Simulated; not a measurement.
# Mg2Mo2N4, r2SCAN: a self-consistent calculation at fixed positions

Program: an electronic-structure code (development build), plane waves with its own PAW datasets. The cell is a crystal's, with a point defect. It was generated, and needn't be a real material.

## Input

Lengths are in Å, energies in eV and positions fractional. Keys for the starting density, mixing and convergence are left out.

```yaml
crystal:
  lattice:
    - [2.864786, -0.001245, -0.007612]
    - [-1.433466, 2.483332, 0.00805]
    - [-0.027592, 0.017762, 10.324233]
  atoms:
    - { symbol: Mg, position: [0.981416, 0.004165, 0.005245] }
    - { symbol: Mo, position: [0.991025, 0.963742, 0.497701] }
    - { symbol: Mo, position: [0.312742, 0.656687, 0.747241] }
    - { symbol: Mg, position: [0.639206, 0.360923, 0.252637] }
    - { symbol: "N", position: [0.317117, 0.608222, 0.134571] }
    - { symbol: "N", position: [0.624758, 0.309815, 0.635225] }
    - { symbol: "N", position: [0.378883, 0.725306, 0.354958] }
    - { symbol: "N", position: [0.689704, 0.352878, 0.860906] }
kpoints:
  mp_grid: { grid: [7, 7, 2], shift: [0.0, 0.5, 0.0] }
magnetization:
  spin_polarized: false
scf:
  occupations: { method: fermi_dirac, width: 0.0311 }
  lower_state_search: "off"
hamiltonian:
  pseudopotentials: { kind: paw }
  xc: r2scan
basis:
  ecutwfc: 500
```

## Result

- Free energy: -15329.3349 eV per cell, -1916.1669 eV per atom (its zero depends on the PAW datasets)
- Energy extrapolated to zero smearing: -15329.3319 eV per cell
- Valence electrons: 68
- k-points at the start of the run: 50
- Spin: not polarised

Electrons near each atom are the smooth valence density's integral over a sphere (radii in Å: Mg 1.40, Mo 1.40, N 1.02). The spheres may overlap, only waves up to 11 Å⁻¹ are summed, and the values aren't ionic charges.

| Atom | Electrons |
|---|---|
| Mg 1 | 9.73 |
| Mo 2 | 13.13 |
| Mo 3 | 13.80 |
| Mg 4 | 10.71 |
| N 5 | 4.95 |
| N 6 | 5.33 |
| N 7 | 5.07 |
| N 8 | 5.20 |

Long-wave Fourier components of the smooth valence density, as the integral over the cell of the density times exp(-iG·r), in electrons:

| h k l | d, Å | Re | Im |
|---|---|---|---|
| 0 0 1 | 10.324 | -3.77 | 2.87 |
| 0 0 2 | 5.162 | -2.99 | -0.54 |
| 0 0 3 | 3.441 | -0.28 | -2.08 |
| 0 0 4 | 2.581 | 14.9 | -1.51 |
| 0 1 0 | 2.483 | -0.70 | 1.04 |
| 1 -1 0 | 2.482 | 2.90 | -1.35 |
| 1 0 0 | 2.481 | -0.38 | 0.51 |
| 1 -1 -1 | 2.417 | 4.51 | 5.09 |
| 0 1 1 | 2.416 | -3.53 | -1.23 |
| 1 0 -1 | 2.413 | -1.81 | -1.49 |
| 0 1 -1 | 2.412 | 1.86 | -2.31 |
| 1 0 1 | 2.410 | 5.21 | 2.12 |
| 1 -1 1 | 2.410 | -2.70 | -0.09 |
| 1 -1 -2 | 2.243 | 15.4 | 2.80 |

This state isn't known to be the ground state.
